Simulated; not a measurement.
# O6Na4K2B2, PBE: a self-consistent calculation at fixed positions

Program: an electronic-structure code (development build), plane waves with its own PAW datasets. The cell is strained, with displaced atoms. It was generated, and needn't be a real material.

## Input

Lengths are in Å, energies in eV and positions fractional. Keys for the starting density, mixing and convergence are left out.

```yaml
crystal:
  lattice:
    - [5.854965, 0.016695, -0.032897]
    - [0.015487, 5.437635, 0.061638]
    - [-0.030331, 0.061264, 5.624968]
  atoms:
    - { symbol: O, position: [0.258228, 0.74411, 0.040098] }
    - { symbol: O, position: [0.748963, 0.251913, 0.957721] }
    - { symbol: Na, position: [0.479117, 0.749003, 0.367474] }
    - { symbol: Na, position: [0.019474, 0.751378, 0.365622] }
    - { symbol: Na, position: [0.979787, 0.249283, 0.629436] }
    - { symbol: Na, position: [0.517925, 0.24755, 0.634646] }
    - { symbol: O, position: [0.255736, 0.955021, 0.661512] }
    - { symbol: O, position: [0.257465, 0.536374, 0.64409] }
    - { symbol: O, position: [0.74788, 0.040818, 0.356142] }
    - { symbol: O, position: [0.748821, 0.467103, 0.340374] }
    - { symbol: K, position: [0.750334, 0.750904, 0.914806] }
    - { symbol: K, position: [0.257826, 0.254234, 0.079483] }
    - { symbol: B, position: [0.254434, 0.757459, 0.798902] }
    - { symbol: B, position: [0.751702, 0.244201, 0.212219] }
kpoints:
  mp_grid: { grid: [3, 4, 3], shift: [0.5, 0.0, 0.0] }
magnetization:
  spin_polarized: false
scf:
  occupations: { method: fermi_dirac }
  lower_state_search: "off"
hamiltonian:
  pseudopotentials: { kind: paw }
  xc: pbe
basis:
  ecutwfc: 420
```

## Result

- Free energy: -12749.5718 eV per cell, -910.6837 eV per atom (its zero depends on the PAW datasets)
- Energy extrapolated to zero smearing: -12749.5718 eV per cell
- Valence electrons: 96
- k-points at the start of the run: 19
- Spin: not polarised

Electrons near each atom are the smooth valence density's integral over a sphere (radii in Å: O 0.95, Na 1.40, K 1.40, B 1.15). The spheres may overlap, only waves up to 11 Å⁻¹ are summed, and the values aren't ionic charges.

| Atom | Electrons |
|---|---|
| O 1 | 5.87 |
| O 2 | 5.80 |
| Na 3 | 8.62 |
| Na 4 | 8.57 |
| Na 5 | 8.56 |
| Na 6 | 8.62 |
| O 7 | 5.94 |
| O 8 | 5.78 |
| O 9 | 5.89 |
| O 10 | 5.83 |
| K 11 | 7.88 |
| K 12 | 7.88 |
| B 13 | 5.38 |
| B 14 | 5.11 |

Long-wave Fourier components of the smooth valence density, as its integral over the cell times exp(-iG·r), in electrons:

| h k l | d, Å | Re | Im |
|---|---|---|---|
| 1 0 0 | 5.855 | -1.34 | -0.09 |
| 0 0 1 | 5.624 | -9.74 | 0.24 |
| 0 1 0 | 5.437 | -0.31 | 0.25 |
| 1 0 -1 | 4.078 | -9.51 | 0.13 |
| 1 0 1 | 4.033 | 8.74 | -0.57 |
| 1 1 0 | 3.996 | 10.3 | 0.30 |
| 1 -1 0 | 3.972 | -10.1 | 0.41 |
| 0 1 1 | 3.953 | 11.0 | 0.85 |
| 0 1 -1 | 3.866 | -11.5 | -0.85 |
| 1 -1 -1 | 3.281 | 4.33 | -0.76 |
| 1 1 1 | 3.271 | -4.24 | -0.38 |
| 1 1 -1 | 3.244 | -4.61 | -0.19 |
| 1 -1 1 | 3.209 | 4.37 | -0.90 |
| 2 0 0 | 2.927 | -13.7 | 1.87 |

This state isn't known to be the ground state.
